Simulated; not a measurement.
# Sr2F12Pb2, PBE: a self-consistent calculation at fixed positions

Program: an electronic-structure code (development build), plane waves with its own PAW datasets. The cell is strained, with displaced atoms. It was generated, and needn't be a real material.

## Input

Lengths are in Å, energies in eV and positions fractional. Keys for the starting density, mixing and convergence are left out.

```yaml
crystal:
  lattice:
    - [5.174117, -0.00065, -0.010749]
    - [-0.00065, 5.155216, -0.000487]
    - [-0.018486, -0.000838, 8.883279]
  atoms:
    - { symbol: Sr, position: [0.020112, 0.954226, 0.015691] }
    - { symbol: Sr, position: [0.990554, 0.996686, 0.481572] }
    - { symbol: F, position: [0.154682, 0.141004, 0.257344] }
    - { symbol: F, position: [0.78336, 0.162094, 0.748444] }
    - { symbol: F, position: [0.814702, 0.827642, 0.257867] }
    - { symbol: F, position: [0.248588, 0.770501, 0.735345] }
    - { symbol: F, position: [0.799661, 0.774281, 0.745552] }
    - { symbol: F, position: [0.246408, 0.771041, 0.258321] }
    - { symbol: F, position: [0.146498, 0.232205, 0.757728] }
    - { symbol: F, position: [0.841303, 0.22152, 0.246171] }
    - { symbol: F, position: [0.959779, 0.460451, 0.502013] }
    - { symbol: F, position: [0.490324, 0.975987, 0.96414] }
    - { symbol: F, position: [0.50876, 0.515234, 0.992014] }
    - { symbol: F, position: [0.477366, 0.495804, 0.497353] }
    - { symbol: Pb, position: [0.600005, 0.472024, 0.269523] }
    - { symbol: Pb, position: [0.471885, 0.485407, 0.752876] }
kpoints:
  mp_grid: { grid: [4, 4, 2], shift: [0.5, 0.5, 0.0] }
magnetization:
  spin_polarized: false
scf:
  occupations: { method: fermi_dirac }
  lower_state_search: "off"
hamiltonian:
  pseudopotentials: { kind: paw }
  xc: pbe
basis:
  ecutwfc: 420
```

## Result

- Free energy: -40600.1009 eV per cell, -2537.5063 eV per atom (its zero depends on the PAW datasets)
- Energy extrapolated to zero smearing: -40600.0491 eV per cell
- Valence electrons: 132
- k-points at the start of the run: 16
- Spin: not polarised

Electrons near each atom are the smooth valence density's integral over a sphere (radii in Å: Sr 1.40, F 0.96, Pb 1.40). The spheres may overlap, only waves up to 11 Å⁻¹ are summed, and the values aren't ionic charges.

| Atom | Electrons |
|---|---|
| Sr 1 | 7.96 |
| Sr 2 | 8.06 |
| F 3 | 6.71 |
| F 4 | 6.60 |
| F 5 | 6.75 |
| F 6 | 6.77 |
| F 7 | 6.64 |
| F 8 | 6.63 |
| F 9 | 6.66 |
| F 10 | 6.87 |
| F 11 | 6.68 |
| F 12 | 6.65 |
| F 13 | 6.67 |
| F 14 | 6.70 |
| Pb 15 | 12.30 |
| Pb 16 | 12.17 |

Long-wave Fourier components of the smooth valence density, as its integral over the cell times exp(-iG·r), in electrons:

| h k l | d, Å | Re | Im |
|---|---|---|---|
| 0 0 1 | 8.883 | -2.89 | 0.17 |
| 1 0 0 | 5.174 | -0.87 | 4.97 |
| 0 1 0 | 5.155 | -4.85 | 0.97 |
| 1 0 -1 | 4.479 | -18.3 | 4.99 |
| 1 0 1 | 4.463 | -6.15 | -9.36 |
| 0 1 -1 | 4.459 | 13.8 | 7.20 |
| 0 1 1 | 4.458 | 12.2 | 0.15 |
| 0 0 2 | 4.442 | -32.2 | 7.01 |
| 1 -1 0 | 3.652 | 27.8 | 2.26 |
| 1 1 0 | 3.651 | 35.8 | -8.28 |
| 1 -1 -1 | 3.381 | 8.57 | -0.53 |
| 1 1 -1 | 3.381 | 7.06 | 6.27 |
| 1 0 -2 | 3.377 | -0.93 | 1.12 |
| 1 -1 1 | 3.375 | -9.49 | -1.85 |

This state isn't known to be the ground state.
